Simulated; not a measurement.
# Rh4Sb4, r2SCAN: a self-consistent calculation at fixed positions

Program: an electronic-structure code (development build), plane waves with its own PAW datasets. The cell matches entry 9009911 of the Crystallography Open Database, at 1.028 times its volume per atom.

## Input

Lengths are in Å, energies in eV and positions fractional. Keys for the starting density, mixing and convergence are left out.

```yaml
crystal:
  lattice:
    - [6.02773323, 0.0, 0.0]
    - [0.0, 3.89827331, 0.0]
    - [0.0, 0.0, 6.38343389]
  atoms:
    - { symbol: Rh, position: [0.0053, 0.25, 0.1942] }
    - { symbol: Rh, position: [0.4947, 0.75, 0.6942] }
    - { symbol: Rh, position: [0.5053, 0.25, 0.3058] }
    - { symbol: Rh, position: [0.9947, 0.75, 0.8058] }
    - { symbol: Sb, position: [0.1949, 0.25, 0.5915] }
    - { symbol: Sb, position: [0.3051, 0.75, 0.0915] }
    - { symbol: Sb, position: [0.6949, 0.25, 0.9085] }
    - { symbol: Sb, position: [0.8051, 0.75, 0.4085] }
kpoints:
  mp_grid: { grid: [3, 5, 3], shift: [0.0, 0.0, 0.0] }
magnetization:
  spin_polarized: false
scf:
  occupations: { method: fermi_dirac, width: 0.0794 }
  lower_state_search: "off"
hamiltonian:
  pseudopotentials: { kind: paw }
  xc: r2scan
basis:
  ecutwfc: 500
```

## Result

- Free energy: -51661.7881 eV per cell, -6457.7235 eV per atom (its zero depends on the PAW datasets)
- Energy extrapolated to zero smearing: -51661.7549 eV per cell
- Valence electrons: 128
- k-points at the start of the run: 12
- Spin: not polarised

Electrons near each atom are the smooth valence density's integral over a sphere (radii in Å: Rh 1.40, Sb 1.40). The spheres may overlap, only waves up to 11 Å⁻¹ are summed, and the values aren't ionic charges.

| Atom | Electrons |
|---|---|
| Rh 1 | 16.41 |
| Rh 2 | 16.41 |
| Rh 3 | 16.41 |
| Rh 4 | 16.41 |
| Sb 5 | 13.24 |
| Sb 6 | 13.24 |
| Sb 7 | 13.24 |
| Sb 8 | 13.24 |

Long-wave Fourier components of the smooth valence density, as its integral over the cell times exp(-iG·r), in electrons:

| h k l | d, Å | Re | Im |
|---|---|---|---|
| 1 0 1 | 4.383 | 5.74 | 0.00 |
| 1 0 -1 | 4.383 | 5.74 | 0.00 |
| 0 1 1 | 3.327 | -22.9 | 0.00 |
| 0 1 -1 | 3.327 | 22.9 | 0.00 |
| 0 0 2 | 3.192 | -19.4 | 0.00 |
| 2 0 0 | 3.014 | 15.8 | 0.00 |
| 1 1 1 | 2.913 | 26.8 | 0.00 |
| 1 1 -1 | 2.913 | 26.8 | 0.00 |
| 1 -1 1 | 2.913 | -26.8 | 0.00 |
| 1 -1 -1 | 2.913 | -26.8 | 0.00 |
| 1 0 2 | 2.821 | -29.7 | 0.00 |
| 1 0 -2 | 2.821 | 29.7 | 0.00 |
| 2 0 1 | 2.725 | 8.93 | 0.00 |
| 2 0 -1 | 2.725 | -8.93 | 0.00 |

This state isn't known to be the ground state.
